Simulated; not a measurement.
# F4Au2Al2, r2SCAN: a self-consistent calculation at fixed positions

Program: an electronic-structure code (development build), plane waves with its own PAW datasets. The cell is a known structure type with other elements put in, at an estimated volume. It was generated, and needn't be a real material.

## Input

Lengths are in Å, energies in eV and positions fractional. Keys for the starting density, mixing and convergence are left out.

```yaml
crystal:
  lattice:
    - [3.035657, 0.0, 0.0]
    - [-1.517828, 2.628957, 0.0]
    - [0.0, 0.0, 12.999623]
  atoms:
    - { symbol: F, position: [0.3333, 0.6667, 0.075] }
    - { symbol: F, position: [0.6666, 0.3333, 0.575] }
    - { symbol: F, position: [0.3333, 0.6667, 0.425] }
    - { symbol: F, position: [0.6667, 0.3334, 0.925] }
    - { symbol: Au, position: [0.3333, 0.6667, 0.25] }
    - { symbol: Au, position: [0.6666, 0.3333, 0.75] }
    - { symbol: Al, position: [0.0, 0.0, 0.0] }
    - { symbol: Al, position: [0.0, 0.0, 0.5] }
kpoints:
  mp_grid: { grid: [7, 7, 2], shift: [0.0, 0.0, 0.5] }
magnetization:
  spin_polarized: false
scf:
  occupations: { method: fermi_dirac, width: 0.072 }
  lower_state_search: "off"
hamiltonian:
  pseudopotentials: { kind: paw }
  xc: r2scan
basis:
  ecutwfc: 500
```

## Result

- Free energy: -30644.7505 eV per cell, -3830.5938 eV per atom (its zero depends on the PAW datasets)
- Energy extrapolated to zero smearing: -30644.7405 eV per cell
- Valence electrons: 72
- k-points at the start of the run: 49
- Spin: not polarised

Electrons near each atom are the smooth valence density's integral over a sphere (radii in Å: F 0.96, Au 1.40, Al 1.40). The spheres may overlap, only waves up to 11 Å⁻¹ are summed, and the values aren't ionic charges.

| Atom | Electrons |
|---|---|
| F 1 | 6.80 |
| F 2 | 6.80 |
| F 3 | 6.80 |
| F 4 | 6.80 |
| Au 5 | 17.83 |
| Au 6 | 17.83 |
| Al 7 | 2.65 |
| Al 8 | 2.65 |

Long-wave Fourier components of the smooth valence density, as its integral over the cell times exp(-iG·r), in electrons:

| h k l | d, Å | Re | Im |
|---|---|---|---|
| 0 0 2 | 6.500 | -15.0 | 0.00 |
| 0 0 4 | 3.250 | 19.5 | 0.00 |
| 0 1 0 | 2.629 | -20.0 | 0.00 |
| 1 0 0 | 2.629 | -20.0 | 0.00 |
| 1 -1 0 | 2.629 | -20.1 | -0.01 |
| 0 1 1 | 2.577 | 25.2 | 0.00 |
| 0 1 -1 | 2.577 | -25.2 | 0.00 |
| 1 0 1 | 2.577 | -25.2 | -0.01 |
| 1 0 -1 | 2.577 | 25.2 | 0.01 |
| 1 -1 1 | 2.577 | 25.2 | 0.01 |
| 1 -1 -1 | 2.577 | -25.2 | -0.01 |
| 0 1 2 | 2.437 | 3.91 | 0.00 |
| 0 1 -2 | 2.437 | 3.91 | 0.00 |
| 1 0 2 | 2.437 | 3.91 | 0.00 |

This state isn't known to be the ground state.
